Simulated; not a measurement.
# FCu, PBE: a self-consistent calculation at fixed positions

Program: an electronic-structure code (development build), plane waves with its own PAW datasets. The cell is a known structure type with other elements put in, at an estimated volume. It was generated, and needn't be a real material.

## Input

Lengths are in Å, energies in eV and positions fractional. Keys for the starting density, mixing and convergence are left out.

```yaml
crystal:
  lattice:
    - [2.925008, 0.0, 0.0]
    - [0.0, 2.925008, 0.0]
    - [0.0, 0.0, 2.925008]
  atoms:
    - { symbol: F, position: [0.5, 0.5, 0.5] }
    - { symbol: Cu, position: [0.0, 0.0, 0.0] }
kpoints:
  mp_grid: { grid: [6, 6, 6], shift: [0.0, 0.0, 0.0] }
magnetization:
  spin_polarized: false
scf:
  occupations: { method: methfessel_paxton, width: 0.198 }
  lower_state_search: "off"
hamiltonian:
  pseudopotentials: { kind: paw }
  xc: pbe
basis:
  ecutwfc: 420
```

## Result

- Free energy: -7432.0417 eV per cell, -3716.0209 eV per atom (its zero depends on the PAW datasets)
- Energy extrapolated to zero smearing: -7432.0484 eV per cell
- Valence electrons: 26
- k-points at the start of the run: 20
- Spin: not polarised

Electrons near each atom are the smooth valence density's integral over a sphere (radii in Å: F 0.96, Cu 1.40). The spheres may overlap, only waves up to 11 Å⁻¹ are summed, and the values aren't ionic charges.

| Atom | Electrons |
|---|---|
| F 1 | 6.61 |
| Cu 2 | 18.00 |

Long-wave Fourier components of the smooth valence density, as its integral over the cell times exp(-iG·r), in electrons:

| h k l | d, Å | Re | Im |
|---|---|---|---|
| 0 0 1 | 2.925 | 9.01 | 0.00 |
| 0 1 0 | 2.925 | 9.01 | 0.00 |
| 1 0 0 | 2.925 | 9.01 | 0.00 |
| 0 1 1 | 2.068 | 15.9 | 0.00 |
| 0 1 -1 | 2.068 | 15.9 | 0.00 |
| 1 0 1 | 2.068 | 15.9 | 0.00 |
| 1 0 -1 | 2.068 | 15.9 | 0.00 |
| 1 1 0 | 2.068 | 15.9 | 0.00 |
| 1 -1 0 | 2.068 | 15.9 | 0.00 |
| 1 1 1 | 1.689 | 6.80 | 0.00 |
| 1 1 -1 | 1.689 | 6.80 | 0.00 |
| 1 -1 1 | 1.689 | 6.80 | 0.00 |
| 1 -1 -1 | 1.689 | 6.80 | 0.00 |
| 0 0 2 | 1.462 | 11.0 | 0.00 |

This state isn't known to be the ground state.
